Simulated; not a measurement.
# C6Sc2Al6, PBE: a self-consistent calculation at fixed positions

Program: an electronic-structure code (development build), plane waves with its own PAW datasets. The cell is a slab in vacuum. It was generated, and needn't be a real material.

## Input

Lengths are in Å, energies in eV and positions fractional. Keys for the starting density, mixing and convergence are left out.

```yaml
crystal:
  lattice:
    - [3.459401, 0.0, 0.0]
    - [-0.168929, -17.277157, 0.0]
    - [0.0, 0.0, 13.305159]
  atoms:
    - { symbol: C, position: [0.243317, 0.753592, 0.183521] }
    - { symbol: C, position: [0.234916, 0.252308, 0.038825] }
    - { symbol: C, position: [0.246039, 0.417484, 0.189143] }
    - { symbol: C, position: [0.24433, 0.912752, 0.041195] }
    - { symbol: C, position: [0.221083, 0.092663, 0.198998] }
    - { symbol: C, position: [0.206597, 0.583341, 0.037521] }
    - { symbol: Sc, position: [0.764174, 0.000496, 0.106065] }
    - { symbol: Sc, position: [0.751128, 0.500038, 0.111734] }
    - { symbol: Al, position: [0.220049, 0.876556, 0.176891] }
    - { symbol: Al, position: [0.25467, 0.373422, 0.035263] }
    - { symbol: Al, position: [0.254348, 0.629271, 0.194634] }
    - { symbol: Al, position: [0.275459, 0.129661, 0.032866] }
    - { symbol: Al, position: [0.260281, 0.255503, 0.188704] }
    - { symbol: Al, position: [0.260687, 0.749753, 0.038393] }
kpoints:
  mp_grid: { grid: [5, 1, 1], shift: [0.0, 0.0, 0.0] }
magnetization:
  spin_polarized: false
scf:
  occupations: { method: fermi_dirac }
  lower_state_search: "off"
hamiltonian:
  pseudopotentials: { kind: paw }
  xc: pbe
basis:
  ecutwfc: 420
```

## Result

- Free energy: -8978.7484 eV per cell, -641.3392 eV per atom (its zero depends on the PAW datasets)
- Energy extrapolated to zero smearing: -8978.5720 eV per cell
- Valence electrons: 64
- k-points at the start of the run: 3
- Spin: not polarised

Electrons near each atom are the smooth valence density's integral over a sphere (radii in Å: C 1.06, Sc 1.40, Al 1.40). The spheres may overlap, only waves up to 11 Å⁻¹ are summed, and the values aren't ionic charges.

| Atom | Electrons |
|---|---|
| C 1 | 3.52 |
| C 2 | 3.51 |
| C 3 | 3.27 |
| C 4 | 3.42 |
| C 5 | 3.16 |
| C 6 | 3.26 |
| Sc 7 | 9.46 |
| Sc 8 | 9.51 |
| Al 9 | 2.28 |
| Al 10 | 2.02 |
| Al 11 | 1.91 |
| Al 12 | 1.92 |
| Al 13 | 1.85 |
| Al 14 | 1.94 |

Long-wave Fourier components of the smooth valence density, as its integral over the cell times exp(-iG·r), in electrons:

| h k l | d, Å | Re | Im |
|---|---|---|---|
| 0 1 0 | 17.277 | -0.21 | -0.17 |
| 0 0 1 | 13.305 | 43.2 | -36.5 |
| 0 1 1 | 10.542 | 0.59 | -0.04 |
| 0 1 -1 | 10.542 | -0.49 | -0.72 |
| 0 2 0 | 8.639 | 14.5 | 0.28 |
| 0 2 1 | 7.245 | 11.5 | -8.71 |
| 0 2 -1 | 7.245 | 11.3 | 9.90 |
| 0 0 2 | 6.653 | 6.80 | -38.4 |
| 0 1 2 | 6.208 | 1.25 | -0.68 |
| 0 1 -2 | 6.208 | -0.14 | -1.13 |
| 0 3 0 | 5.759 | -0.79 | 0.07 |
| 0 3 1 | 5.285 | -5.00 | 5.18 |
| 0 3 -1 | 5.285 | 4.48 | 3.55 |
| 0 2 2 | 5.271 | 3.88 | -14.0 |

This state isn't known to be the ground state.
